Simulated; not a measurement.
# Ce2Os4, PBE +U: a self-consistent calculation at fixed positions

Program: an electronic-structure code (development build), plane waves with its own PAW datasets. The cell is strained, with displaced atoms. It was generated, and needn't be a real material.

## Input

Lengths are in Å, energies in eV and positions fractional. Keys for the starting density, mixing and convergence are left out.

```yaml
crystal:
  lattice:
    - [0.104868, 3.702884, 3.578819]
    - [3.790293, 0.026191, 3.657496]
    - [3.741572, 3.73284, 0.074912]
  atoms:
    - { symbol: Ce, position: [0.993267, 0.99947, 0.002335], spin: 1.0 }
    - { symbol: Ce, position: [0.238086, 0.267108, 0.249315], spin: 1.0 }
    - { symbol: Os, position: [0.630573, 0.622513, 0.617482], spin: 2.0 }
    - { symbol: Os, position: [0.11911, 0.624617, 0.631137], spin: 2.0 }
    - { symbol: Os, position: [0.634088, 0.619572, 0.122634], spin: 2.0 }
    - { symbol: Os, position: [0.620401, 0.123664, 0.626297], spin: 2.0 }
kpoints:
  mp_grid: { grid: [4, 4, 4], shift: [0.0, 0.5, 0.5] }
magnetization:
  spin_polarized: true
scf:
  occupations: { method: fermi_dirac }
hamiltonian:
  pseudopotentials: { kind: paw }
  xc: pbe
  hubbard:
    projectors: all-electron-ortho-atomic
    sites: [{ species: Ce, l: f, u_eff: 4.11 }]
basis:
  ecutwfc: 420
```

## Result

- Free energy: -58686.0498 eV per cell, -9781.0083 eV per atom (its zero depends on the PAW datasets)
- Energy extrapolated to zero smearing: -58685.9544 eV per cell
- Valence electrons: 88
- k-points at the start of the run: 32
- Spin: collinear
- Total spin moment of the cell: about 1.6 μB

Electrons near each atom are the smooth valence density's integral over a sphere (radii in Å: Ce 1.40, Os 1.40). The spheres may overlap, only waves up to 11 Å⁻¹ are summed, and the values aren't ionic charges. The spin moments are the program's own, from other spheres that don't overlap.

| Atom | Electrons | Spin moment, μB |
|---|---|---|
| Ce 1 | 9.73 | 0.85 |
| Ce 2 | 9.73 | 0.84 |
| Os 3 | 15.34 | -0.05 |
| Os 4 | 15.40 | -0.04 |
| Os 5 | 15.39 | -0.04 |
| Os 6 | 15.33 | -0.09 |

Long-wave Fourier components of the smooth valence density, as the integral over the cell of the density times exp(-iG·r), in electrons:

| h k l | d, Å | Re | Im |
|---|---|---|---|
| 1 1 1 | 4.311 | -9.44 | -9.32 |
| 0 1 0 | 4.271 | -10.7 | 9.27 |
| 0 0 1 | 4.193 | -9.38 | 9.54 |
| 1 0 0 | 4.149 | -8.14 | 10.7 |
| 0 1 1 | 3.711 | -0.21 | 0.60 |
| 1 0 1 | 3.704 | 0.86 | -0.37 |
| 1 1 0 | 3.578 | -1.28 | 0.45 |
| 1 1 2 | 2.642 | 7.04 | -0.82 |
| 1 2 1 | 2.632 | 6.90 | -0.77 |
| 1 -1 0 | 2.602 | 6.67 | -0.78 |
| 0 1 -1 | 2.576 | 6.56 | -0.51 |
| 2 1 1 | 2.572 | 6.54 | 0.10 |
| 1 0 -1 | 2.523 | 6.25 | 0.04 |
| 1 2 2 | 2.266 | 11.9 | -10.4 |

This state isn't known to be the ground state. An open f shell has many self-consistent states, and a run often ends in a higher one.
